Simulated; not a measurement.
# Tb2Cs2Cd2S6, r2SCAN: a self-consistent calculation at fixed positions

Program: an electronic-structure code (development build), plane waves with its own PAW datasets. The cell is a known structure type with other elements put in, then strained and with its atoms displaced. It was generated, and needn't be a real material.

## Input

Lengths are in Å, energies in eV and positions fractional. Keys for the starting density, mixing and convergence are left out.

```yaml
crystal:
  lattice:
    - [3.947026, 0.024072, 0.047214]
    - [1.928795, -7.319772, -0.272104]
    - [-0.123094, -0.415014, -10.890267]
  atoms:
    - { symbol: Tb, position: [0.01409, 0.999534, 0.997797] }
    - { symbol: Tb, position: [0.991635, 0.997255, 0.497002] }
    - { symbol: Cs, position: [0.752582, 0.525426, 0.751863] }
    - { symbol: Cs, position: [0.274257, 0.483835, 0.250685] }
    - { symbol: Cd, position: [0.461918, 0.084403, 0.744128] }
    - { symbol: Cd, position: [0.541308, 0.922503, 0.25167] }
    - { symbol: S, position: [0.365437, 0.251338, 0.947231] }
    - { symbol: S, position: [0.631513, 0.764439, 0.454898] }
    - { symbol: S, position: [0.613167, 0.76283, 0.042536] }
    - { symbol: S, position: [0.353776, 0.249706, 0.550909] }
    - { symbol: S, position: [0.068523, 0.878311, 0.750871] }
    - { symbol: S, position: [0.91541, 0.131616, 0.251935] }
kpoints:
  mp_grid: { grid: [5, 3, 2], shift: [0.5, 0.0, 0.0] }
magnetization:
  spin_polarized: false
scf:
  occupations: { method: gaussian, width: 0.0371 }
  lower_state_search: standard
hamiltonian:
  pseudopotentials: { kind: paw }
  xc: r2scan
basis:
  ecutwfc: 500
```

## Result

- Free energy: -53264.3584 eV per cell, -4438.6965 eV per atom (its zero depends on the PAW datasets)
- Energy extrapolated to zero smearing: -53264.3584 eV per cell
- Valence electrons: 132
- k-points at the start of the run: 16
- Spin: not polarised

Electrons near each atom are the smooth valence density's integral over a sphere (radii in Å: Tb 1.40, Cs 1.40, Cd 1.40, S 1.32). The spheres may overlap, only waves up to 11 Å⁻¹ are summed, and the values aren't ionic charges.

| Atom | Electrons |
|---|---|
| Tb 1 | 16.80 |
| Tb 2 | 16.79 |
| Cs 3 | 6.72 |
| Cs 4 | 6.71 |
| Cd 5 | 18.96 |
| Cd 6 | 18.91 |
| S 7 | 5.36 |
| S 8 | 5.45 |
| S 9 | 5.39 |
| S 10 | 5.42 |
| S 11 | 5.46 |
| S 12 | 5.45 |

Long-wave Fourier components of the smooth valence density, as its integral over the cell times exp(-iG·r), in electrons:

| h k l | d, Å | Re | Im |
|---|---|---|---|
| 0 0 1 | 10.863 | -0.88 | 0.48 |
| 0 1 0 | 7.315 | 60.1 | -0.25 |
| 0 1 1 | 6.300 | 13.6 | -0.31 |
| 0 1 -1 | 5.859 | -15.2 | 0.59 |
| 0 0 2 | 5.431 | -9.11 | 0.70 |
| 0 1 2 | 4.534 | 5.02 | 1.39 |
| 0 1 -2 | 4.206 | 5.95 | 1.00 |
| 1 0 0 | 3.820 | -7.00 | -0.39 |
| 1 1 0 | 3.800 | -7.63 | 0.79 |
| 0 2 0 | 3.657 | 36.0 | 0.65 |
| 1 0 -1 | 3.653 | -5.41 | -2.53 |
| 0 0 3 | 3.621 | 2.15 | 0.51 |
| 1 1 -1 | 3.588 | 5.43 | -1.26 |
| 1 1 1 | 3.585 | -3.27 | -3.37 |

This state isn't known to be the ground state.
